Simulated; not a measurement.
# Sm2Co10, PBE: a self-consistent calculation at fixed positions

Program: an electronic-structure code (development build), plane waves with its own PAW datasets. The cell matches entry 1524132 of the Crystallography Open Database, at 1.041 times its volume per atom.

## Input

Lengths are in Å, energies in eV and positions fractional. Keys for the starting density, mixing and convergence are left out.

```yaml
crystal:
  lattice:
    - [5.0696598, 0.0, 4.01761924]
    - [-2.5348299, 4.39045511, 0.0]
    - [5.0696598, 0.0, -4.01761924]
  atoms:
    - { symbol: Sm, position: [0.0, 0.0, 0.0] }
    - { symbol: Sm, position: [0.5, 0.0, 0.5] }
    - { symbol: Co, position: [0.16665, 0.6667, 0.16665] }
    - { symbol: Co, position: [0.66665, 0.6667, 0.66665] }
    - { symbol: Co, position: [0.3333, 0.3333, 0.3333] }
    - { symbol: Co, position: [0.8333, 0.3333, 0.8333] }
    - { symbol: Co, position: [0.0, 0.0, 0.5] }
    - { symbol: Co, position: [0.5, 0.0, 0.0] }
    - { symbol: Co, position: [0.0, 0.5, 0.5] }
    - { symbol: Co, position: [0.5, 0.5, 0.0] }
    - { symbol: Co, position: [0.25, 0.5, 0.75] }
    - { symbol: Co, position: [0.75, 0.5, 0.25] }
kpoints:
  mp_grid: { grid: [3, 4, 3], shift: [0.5, 0.0, 0.5] }
magnetization:
  spin_polarized: true
scf:
  occupations: { method: fermi_dirac }
hamiltonian:
  pseudopotentials: { kind: paw }
  xc: pbe
basis:
  ecutwfc: 420
```

## Result

- Free energy: -67751.0561 eV per cell, -5645.9213 eV per atom (its zero depends on the PAW datasets)
- Energy extrapolated to zero smearing: -67750.5975 eV per cell
- Valence electrons: 202
- k-points at the start of the run: 14
- Spin: collinear

Electrons near each atom are the smooth valence density's integral over a sphere (radii in Å: Sm 1.40, Co 1.39). The spheres may overlap, only waves up to 11 Å⁻¹ are summed, and the values aren't ionic charges. The spin moments are the program's own, from other spheres that don't overlap.

| Atom | Electrons | Spin moment, μB |
|---|---|---|
| Sm 1 | 13.85 | -5.55 |
| Sm 2 | 13.85 | -5.55 |
| Co 3 | 16.74 | 1.70 |
| Co 4 | 16.74 | 1.70 |
| Co 5 | 16.74 | 1.70 |
| Co 6 | 16.74 | 1.70 |
| Co 7 | 16.79 | 1.69 |
| Co 8 | 16.79 | 1.69 |
| Co 9 | 16.78 | 1.68 |
| Co 10 | 16.78 | 1.68 |
| Co 11 | 16.79 | 1.69 |
| Co 12 | 16.79 | 1.69 |

Long-wave Fourier components of the smooth valence density, as its integral over the cell times exp(-iG·r), in electrons:

| h k l | d, Å | Re | Im |
|---|---|---|---|
| 0 1 0 | 4.391 | -35.2 | 0.00 |
| 1 0 1 | 4.391 | -35.2 | -0.01 |
| 1 -1 1 | 4.391 | -35.2 | -0.01 |
| 1 0 -1 | 4.018 | -6.33 | 0.00 |
| 1 1 -1 | 2.964 | 17.3 | 0.00 |
| 1 -1 -1 | 2.964 | 17.3 | 0.00 |
| 0 0 2 | 2.964 | 17.2 | -0.01 |
| 0 1 -2 | 2.964 | 17.2 | 0.01 |
| 2 0 0 | 2.964 | 17.2 | -0.01 |
| 2 -1 0 | 2.964 | 17.2 | -0.01 |
| 1 1 1 | 2.535 | 37.2 | 0.01 |
| 1 -2 1 | 2.535 | 37.2 | 0.01 |
| 2 -1 2 | 2.535 | 37.2 | 0.03 |
| 0 2 0 | 2.195 | 52.9 | 0.00 |

This state isn't known to be the ground state. An open f shell has many self-consistent states, and a run often ends in a higher one.
